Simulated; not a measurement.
# Tl3S3Sb, PBE: a self-consistent calculation at fixed positions

Program: an electronic-structure code (development build), plane waves with its own PAW datasets. The cell is a known structure type with other elements put in, at an estimated volume. It was generated, and needn't be a real material.

## Input

Lengths are in Å, energies in eV and positions fractional. Keys for the starting density, mixing and convergence are left out.

```yaml
crystal:
  lattice:
    - [4.851319, 2.800907, 2.324573]
    - [-4.851319, 2.800907, 2.324573]
    - [0.0, -5.601824, 2.324573]
  atoms:
    - { symbol: Tl, position: [0.2052, 0.2052, 0.5896] }
    - { symbol: Tl, position: [0.5896, 0.2052, 0.2052] }
    - { symbol: Tl, position: [0.2052, 0.5896, 0.2052] }
    - { symbol: S, position: [0.6532, 0.6532, 0.0376] }
    - { symbol: S, position: [0.0376, 0.6532, 0.6532] }
    - { symbol: S, position: [0.6532, 0.0376, 0.6532] }
    - { symbol: Sb, position: [0.745, 0.745, 0.745] }
kpoints:
  mp_grid: { grid: [4, 4, 4], shift: [0.5, 0.5, 0.5] }
magnetization:
  spin_polarized: false
scf:
  occupations: { method: gaussian, width: 0.128 }
  lower_state_search: "off"
hamiltonian:
  pseudopotentials: { kind: paw }
  xc: pbe
basis:
  ecutwfc: 420
```

## Result

- Free energy: -43522.4672 eV per cell, -6217.4953 eV per atom (its zero depends on the PAW datasets)
- Energy extrapolated to zero smearing: -43522.4658 eV per cell
- Valence electrons: 72
- k-points at the start of the run: 10
- Spin: not polarised

Electrons near each atom are the smooth valence density's integral over a sphere (radii in Å: Tl 1.40, S 1.32, Sb 1.40). The spheres may overlap, only waves up to 11 Å⁻¹ are summed, and the values aren't ionic charges.

| Atom | Electrons |
|---|---|
| Tl 1 | 11.18 |
| Tl 2 | 11.18 |
| Tl 3 | 11.18 |
| S 4 | 5.45 |
| S 5 | 5.45 |
| S 6 | 5.45 |
| Sb 7 | 13.73 |

Long-wave Fourier components of the smooth valence density, as its integral over the cell times exp(-iG·r), in electrons:

| h k l | d, Å | Re | Im |
|---|---|---|---|
| 0 0 1 | 5.366 | -4.23 | 4.50 |
| 0 1 0 | 5.366 | -4.23 | 4.50 |
| 1 0 0 | 5.366 | -4.23 | 4.50 |
| 0 1 -1 | 4.851 | 4.66 | 0.00 |
| 1 0 -1 | 4.851 | 4.66 | 0.00 |
| 1 -1 0 | 4.851 | 4.66 | 0.00 |
| 1 1 -1 | 3.599 | -4.53 | 21.1 |
| 1 -1 1 | 3.599 | -4.53 | 21.1 |
| 1 -1 -1 | 3.599 | -4.53 | -21.1 |
| 0 1 1 | 3.221 | -14.6 | 12.4 |
| 1 0 1 | 3.221 | -14.6 | 12.4 |
| 1 1 0 | 3.221 | -14.6 | 12.4 |
| 0 1 -2 | 2.890 | 6.97 | -7.52 |
| 1 0 -2 | 2.890 | 6.97 | -7.52 |

This state isn't known to be the ground state.
